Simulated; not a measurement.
# Bi2Au2, PBE: a self-consistent calculation at fixed positions

Program: an electronic-structure code (development build), plane waves with its own PAW datasets. The cell is a known structure type with other elements put in, at an estimated volume. It was generated, and needn't be a real material.

## Input

Lengths are in Å, energies in eV and positions fractional. Keys for the starting density, mixing and convergence are left out.

```yaml
crystal:
  lattice:
    - [4.930982, 0.0, 0.0]
    - [0.0, 4.930982, 0.0]
    - [0.0, 0.0, 4.024162]
  atoms:
    - { symbol: Bi, position: [0.0, 0.5, 0.5] }
    - { symbol: Bi, position: [0.5, 0.0, 0.5] }
    - { symbol: Au, position: [0.0, 0.0, 0.0] }
    - { symbol: Au, position: [0.5, 0.5, 0.0] }
kpoints:
  mp_grid: { grid: [4, 4, 5], shift: [0.0, 0.0, 0.5] }
magnetization:
  spin_polarized: false
scf:
  occupations: { method: gaussian, width: 0.0312 }
  lower_state_search: "off"
hamiltonian:
  pseudopotentials: { kind: paw }
  xc: pbe
basis:
  ecutwfc: 420
```

## Result

- Free energy: -51091.4433 eV per cell, -12772.8608 eV per atom (its zero depends on the PAW datasets)
- Energy extrapolated to zero smearing: -51091.4416 eV per cell
- Valence electrons: 68
- k-points at the start of the run: 18
- Spin: not polarised

Electrons near each atom are the smooth valence density's integral over a sphere (radii in Å: Bi 1.40, Au 1.40). The spheres may overlap, only waves up to 11 Å⁻¹ are summed, and the values aren't ionic charges.

| Atom | Electrons |
|---|---|
| Bi 1 | 12.70 |
| Bi 2 | 12.70 |
| Au 3 | 17.73 |
| Au 4 | 17.73 |

Long-wave Fourier components of the smooth valence density, as its integral over the cell times exp(-iG·r), in electrons:

| h k l | d, Å | Re | Im |
|---|---|---|---|
| 0 0 1 | 4.024 | 8.49 | 0.00 |
| 1 1 0 | 3.487 | 8.23 | 0.00 |
| 1 -1 0 | 3.487 | 8.23 | 0.00 |
| 1 1 1 | 2.635 | 34.1 | 0.00 |
| 1 1 -1 | 2.635 | 34.1 | 0.00 |
| 1 -1 1 | 2.635 | 34.1 | 0.00 |
| 1 -1 -1 | 2.635 | 34.1 | 0.00 |
| 0 2 0 | 2.466 | 31.3 | 0.00 |
| 2 0 0 | 2.466 | 31.3 | 0.00 |
| 0 2 1 | 2.102 | 5.62 | 0.00 |
| 0 2 -1 | 2.102 | 5.62 | 0.00 |
| 2 0 1 | 2.102 | 5.62 | 0.00 |
| 2 0 -1 | 2.102 | 5.62 | 0.00 |
| 0 0 2 | 2.012 | 23.1 | 0.00 |

This state isn't known to be the ground state.
